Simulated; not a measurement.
# SrAu5, a composed functional: a self-consistent calculation at fixed positions

Program: an electronic-structure code (development build), plane waves with its own PAW datasets. The cell is strained, with displaced atoms. It was generated, and needn't be a real material.

## Input

Lengths are in Å, energies in eV and positions fractional. Keys for the starting density, mixing and convergence are left out.

```yaml
crystal:
  lattice:
    - [3.049075, 4.800468, 0.131777]
    - [-2.925288, 4.729, 0.058257]
    - [0.060311, 0.090004, 4.828735]
  atoms:
    - { symbol: Sr, position: [0.984049, 0.997544, 0.998347] }
    - { symbol: Au, position: [0.351279, 0.310134, 0.012469] }
    - { symbol: Au, position: [0.662485, 0.655557, 0.002241] }
    - { symbol: Au, position: [0.458389, 0.528753, 0.486706] }
    - { symbol: Au, position: [0.504958, 0.997216, 0.524167] }
    - { symbol: Au, position: [0.974127, 0.496852, 0.497705] }
kpoints:
  mp_grid: { grid: [2, 2, 2], shift: [0, 0, 0] }
magnetization:
  spin_polarized: false
scf:
  occupations: { method: fermi_dirac }
hamiltonian:
  pseudopotentials: { kind: paw }
  xc:
    exchange: hjs_pbesol
    correlation: pbesol
    exx: { coeff: 0.203, omega: 0.193 }
basis:
  ecutwfc: 420
```

## Result

The hybrid ran on the mesh above. Its free energy and density were then corrected to a 4×4×4 mesh, by adding the change that a PBEsol run showed between the two meshes.

- Free energy: -68703.9591 eV per cell, -11450.6598 eV per atom (its zero depends on the PAW datasets)
- Valence electrons: 105
- k-points at the start of the run: 8
- Spin: not polarised

Electrons near each atom are the smooth valence density's integral over a sphere (radii in Å: Sr 1.40, Au 1.40). The spheres may overlap, only waves up to 11 Å⁻¹ are summed, and the values aren't ionic charges.

| Atom | Electrons |
|---|---|
| Sr 1 | 7.95 |
| Au 2 | 17.80 |
| Au 3 | 17.82 |
| Au 4 | 17.84 |
| Au 5 | 17.81 |
| Au 6 | 17.77 |

Long-wave Fourier components of the smooth valence density, as the integral over the cell of the density times exp(-iG·r), in electrons:

| h k l | d, Å | Re | Im |
|---|---|---|---|
| 1 0 0 | 5.115 | -26.3 | 0.44 |
| 0 1 0 | 5.005 | -23.2 | 1.32 |
| 0 0 1 | 4.825 | -8.44 | -0.53 |
| 1 1 0 | 4.761 | -23.2 | -1.50 |
| 1 0 1 | 3.584 | 2.43 | 1.76 |
| 0 1 -1 | 3.474 | 6.85 | -7.34 |
| 0 1 1 | 3.473 | 5.56 | 0.27 |
| 1 1 1 | 3.455 | 6.49 | -1.29 |
| 1 0 -1 | 3.440 | 4.29 | 2.42 |
| 1 1 -1 | 3.326 | 4.87 | 3.06 |
| 1 -1 0 | 2.986 | 14.7 | 0.77 |
| 2 1 0 | 2.831 | 16.4 | -6.62 |
| 1 2 0 | 2.775 | 14.5 | 7.51 |
| 1 -1 1 | 2.567 | 34.2 | -8.98 |

This state isn't known to be the ground state.
